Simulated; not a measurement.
# BiC, a composed functional: a self-consistent calculation at fixed positions

Program: an electronic-structure code (development build), plane waves with its own PAW datasets. The cell is a known structure type with other elements put in, at an estimated volume. It was generated, and needn't be a real material.

## Input

Lengths are in Å, energies in eV and positions fractional. Keys for the starting density, mixing and convergence are left out.

```yaml
crystal:
  lattice:
    - [4.108407, 0.0, 0.0]
    - [0.0, 4.108407, 0.0]
    - [0.0, 0.0, 4.108407]
  atoms:
    - { symbol: Bi, position: [0.0, 0.0, 0.0] }
    - { symbol: C, position: [0.5, 0.5, 0.5] }
kpoints:
  mp_grid: { grid: [5, 5, 5], shift: [0.0, 0.0, 0.0] }
magnetization:
  spin_polarized: false
scf:
  occupations: { method: fermi_dirac, width: 0.0574 }
  lower_state_search: "off"
hamiltonian:
  pseudopotentials: { kind: paw }
  xc: { exchange: r2scan, correlation: pbe }
basis:
  ecutwfc: 500
```

## Result

- Free energy: -12652.8313 eV per cell, -6326.4156 eV per atom (its zero depends on the PAW datasets)
- Energy extrapolated to zero smearing: -12652.8188 eV per cell
- Valence electrons: 19
- k-points at the start of the run: 10
- Spin: not polarised

Electrons near each atom are the smooth valence density's integral over a sphere (radii in Å: Bi 1.40, C 1.06). The spheres may overlap, only waves up to 11 Å⁻¹ are summed, and the values aren't ionic charges.

| Atom | Electrons |
|---|---|
| Bi 1 | 12.44 |
| C 2 | 2.90 |

Long-wave Fourier components of the smooth valence density, as its integral over the cell times exp(-iG·r), in electrons:

| h k l | d, Å | Re | Im |
|---|---|---|---|
| 0 0 1 | 4.108 | 7.25 | 0.00 |
| 0 1 0 | 4.108 | 7.25 | 0.00 |
| 1 0 0 | 4.108 | 7.25 | 0.00 |
| 0 1 1 | 2.905 | 9.54 | 0.00 |
| 0 1 -1 | 2.905 | 9.54 | 0.00 |
| 1 0 1 | 2.905 | 9.54 | 0.00 |
| 1 0 -1 | 2.905 | 9.54 | 0.00 |
| 1 1 0 | 2.905 | 9.54 | 0.00 |
| 1 -1 0 | 2.905 | 9.54 | 0.00 |
| 1 1 1 | 2.372 | 4.48 | 0.00 |
| 1 1 -1 | 2.372 | 4.48 | 0.00 |
| 1 -1 1 | 2.372 | 4.48 | 0.00 |
| 1 -1 -1 | 2.372 | 4.48 | 0.00 |
| 0 0 2 | 2.054 | 5.72 | 0.00 |

This state isn't known to be the ground state.
